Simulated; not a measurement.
# OHf, a composed functional: a self-consistent calculation at fixed positions

Program: an electronic-structure code (development build), plane waves with its own PAW datasets. The system is an isolated atom, molecule or cluster in a periodic box.

## Input

Lengths are in Å, energies in eV and positions fractional. Keys for the starting density, mixing and convergence are left out.

```yaml
crystal:
  lattice:
    - [11.762469, 0.0, 0.0]
    - [0.0, 11.762469, 0.0]
    - [0.0, 0.0, 11.762469]
  atoms:
    - { symbol: O, position: [0.5, 0.5, 0.40624129], spin: 1.0 }
    - { symbol: Hf, position: [0.5, 0.5, 0.59375871] }
kpoints:
  mp_grid: { grid: [1, 1, 1], shift: [0.0, 0.0, 0.0] }
magnetization:
  spin_polarized: true
scf:
  occupations: { method: cold, width: 0.0308 }
hamiltonian:
  pseudopotentials: { kind: paw }
  xc: { exchange: b88, correlation: pbe }
basis:
  ecutwfc: 420
total_charge: 1
```

## Result

- Free energy: -16313.9168 eV per cell, -8156.9584 eV per atom (its zero depends on the PAW datasets)
- Energy extrapolated to zero smearing: -16313.9168 eV per cell
- Valence electrons: 31
- k-points at the start of the run: 1
- Spin: collinear
- Total spin moment of the cell: about 1.0 μB

Electrons near each atom are the smooth valence density's integral over a sphere (radii in Å: O 0.95, Hf 1.40). The spheres may overlap, only waves up to 11 Å⁻¹ are summed, and the values aren't ionic charges. The spin moments are the program's own, from other spheres that don't overlap.

| Atom | Electrons | Spin moment, μB |
|---|---|---|
| O 1 | 5.27 | -0.43 |
| Hf 2 | 23.46 | 0.35 |

Long-wave Fourier components of the smooth valence density, as its integral over the cell times exp(-iG·r), in electrons:

| h k l | d, Å | Re | Im |
|---|---|---|---|
| 0 0 1 | 11.762 | -25.2 | 9.81 |
| 0 1 0 | 11.762 | -30.2 | 0.00 |
| 1 0 0 | 11.762 | -30.2 | 0.00 |
| 0 1 1 | 8.317 | 24.5 | -9.57 |
| 0 1 -1 | 8.317 | 24.5 | 9.57 |
| 1 0 1 | 8.317 | 24.5 | -9.57 |
| 1 0 -1 | 8.317 | 24.5 | 9.57 |
| 1 1 0 | 8.317 | 29.4 | 0.00 |
| 1 -1 0 | 8.317 | 29.4 | 0.00 |
| 1 1 1 | 6.791 | -23.9 | 9.35 |
| 1 1 -1 | 6.791 | -23.9 | -9.35 |
| 1 -1 1 | 6.791 | -23.9 | 9.35 |
| 1 -1 -1 | 6.791 | -23.9 | -9.35 |
| 0 0 2 | 5.881 | 10.9 | -15.1 |

This state isn't known to be the ground state.
